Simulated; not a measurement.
# SiTiO3, B3LYP: a self-consistent calculation at fixed positions

Program: an electronic-structure code (development build), plane waves with its own PAW datasets. The cell is a known structure type with other elements put in, at an estimated volume. It was generated, and needn't be a real material.

## Input

Lengths are in Å, energies in eV and positions fractional. Keys for the starting density, mixing and convergence are left out.

```yaml
crystal:
  lattice:
    - [-3.55561, 0.0, 0.0]
    - [0.0, -2.525909, 2.531701]
    - [0.0, 2.525909, 2.531701]
  atoms:
    - { symbol: Si, position: [0.0, 0.0, 0.0] }
    - { symbol: Ti, position: [0.5, 0.51, 0.51] }
    - { symbol: O, position: [0.0, 0.49, 0.49] }
    - { symbol: O, position: [0.5, 0.984, 0.49] }
    - { symbol: O, position: [0.5, 0.49, 0.984] }
kpoints:
  mp_grid: { grid: [3, 3, 3], shift: [0, 0, 0] }
magnetization:
  spin_polarized: false
scf:
  occupations: { method: fermi_dirac, width: 0.0171 }
hamiltonian:
  pseudopotentials: { kind: paw }
  xc: b3lyp
basis:
  ecutwfc: 420
```

## Result

The hybrid ran on the mesh above. Its free energy and density were then corrected to a 5×5×5 mesh, by adding the change that a BLYP run showed between the two meshes.

- Free energy: -4852.4130 eV per cell, -970.4826 eV per atom (its zero depends on the PAW datasets)
- Valence electrons: 34
- k-points at the start of the run: 8
- Spin: not polarised

Electrons near each atom are the smooth valence density's integral over a sphere (radii in Å: Si 1.40, Ti 1.40, O 0.95). The spheres may overlap, only waves up to 11 Å⁻¹ are summed, and the values aren't ionic charges.

| Atom | Electrons |
|---|---|
| Si 1 | 2.66 |
| Ti 2 | 14.37 |
| O 3 | 5.96 |
| O 4 | 5.97 |
| O 5 | 5.97 |

Long-wave Fourier components of the smooth valence density, as its integral over the cell times exp(-iG·r), in electrons:

| h k l | d, Å | Re | Im |
|---|---|---|---|
| 0 1 0 | 3.576 | -11.7 | 0.41 |
| 0 0 1 | 3.576 | -11.7 | 0.41 |
| 1 0 0 | 3.556 | -11.7 | 0.00 |
| 0 1 1 | 2.532 | 2.76 | -1.59 |
| 0 1 -1 | 2.526 | 2.72 | 0.00 |
| 1 1 0 | 2.522 | 2.71 | -0.80 |
| 1 -1 0 | 2.522 | 2.71 | 0.80 |
| 1 0 1 | 2.522 | 2.71 | -0.80 |
| 1 0 -1 | 2.522 | 2.71 | 0.80 |
| 1 1 1 | 2.062 | 4.79 | 2.12 |
| 1 -1 -1 | 2.062 | 4.79 | -2.12 |
| 1 1 -1 | 2.059 | 4.85 | 0.00 |
| 1 -1 1 | 2.059 | 4.85 | 0.00 |
| 0 2 0 | 1.788 | 11.8 | 0.71 |

This state isn't known to be the ground state.
